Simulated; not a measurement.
# B5W2, RPBE with spin-orbit coupling: a self-consistent calculation at fixed positions

Program: an electronic-structure code (development build), plane waves with its own PAW datasets. The cell is strained, with displaced atoms. It was generated, and needn't be a real material.

## Input

Lengths are in Å, energies in eV and positions fractional. Keys for the starting density, mixing and convergence are left out.

```yaml
crystal:
  lattice:
    - [1.557351, 2.565323, -0.011148]
    - [-1.456378, 2.507026, 0.001068]
    - [-0.061962, -1.704268, 6.816061]
  atoms:
    - { symbol: B, position: [0.217879, 0.135422, 0.557515] }
    - { symbol: B, position: [0.819116, 0.834053, 0.439577] }
    - { symbol: B, position: [0.350372, 0.340643, 0.998538] }
    - { symbol: B, position: [0.65817, 0.664117, 0.997426] }
    - { symbol: B, position: [0.480493, 0.52487, 0.509508] }
    - { symbol: W, position: [0.044243, 0.066999, 0.21841] }
    - { symbol: W, position: [0.906819, 0.930546, 0.769388] }
kpoints:
  mp_grid: { grid: [7, 7, 3], shift: [0.0, 0.5, 0.0] }
magnetization:
  noncollinear: true
  spin_orbit: true
scf:
  occupations: { method: fermi_dirac }
hamiltonian:
  pseudopotentials: { kind: paw_fr }
  xc: rpbe
basis:
  ecutwfc: 420
```

## Result

- Free energy: -21625.5955 eV per cell, -3089.3708 eV per atom (its zero depends on the PAW datasets)
- Energy extrapolated to zero smearing: -21625.5652 eV per cell
- Valence electrons: 43
- k-points at the start of the run: 74
- Spin: spinor wavefunctions, with every site's spin moment under 0.01 μB

Electrons near each atom are the smooth valence density's integral over a sphere (radii in Å: B 1.15, W 1.40). The spheres may overlap, only waves up to 11 Å⁻¹ are summed, and the values aren't ionic charges.

| Atom | Electrons |
|---|---|
| B 1 | 4.11 |
| B 2 | 3.94 |
| B 3 | 3.93 |
| B 4 | 3.94 |
| B 5 | 3.97 |
| W 6 | 13.26 |
| W 7 | 13.30 |

Long-wave Fourier components of the smooth valence density, as its integral over the cell times exp(-iG·r), in electrons:

| h k l | d, Å | Re | Im |
|---|---|---|---|
| 0 0 1 | 6.812 | 1.69 | 0.32 |
| 0 0 2 | 3.406 | -8.49 | -1.33 |
| 1 0 0 | 2.611 | 9.39 | 1.55 |
| 1 0 -1 | 2.557 | 5.05 | 1.28 |
| 0 1 0 | 2.528 | 9.87 | 0.41 |
| 1 1 -1 | 2.517 | 8.54 | 1.28 |
| 0 1 -1 | 2.467 | 4.47 | -0.45 |
| 1 1 0 | 2.458 | 6.31 | 1.25 |
| 1 0 1 | 2.333 | -2.80 | -0.45 |
| 0 1 1 | 2.283 | -3.25 | -0.36 |
| 1 1 -2 | 2.274 | -3.40 | -0.24 |
| 0 0 3 | 2.271 | -4.42 | -0.33 |
| 1 0 -2 | 2.224 | -7.34 | -0.94 |
| 0 1 -2 | 2.156 | -6.69 | 0.68 |

This state isn't known to be the ground state.
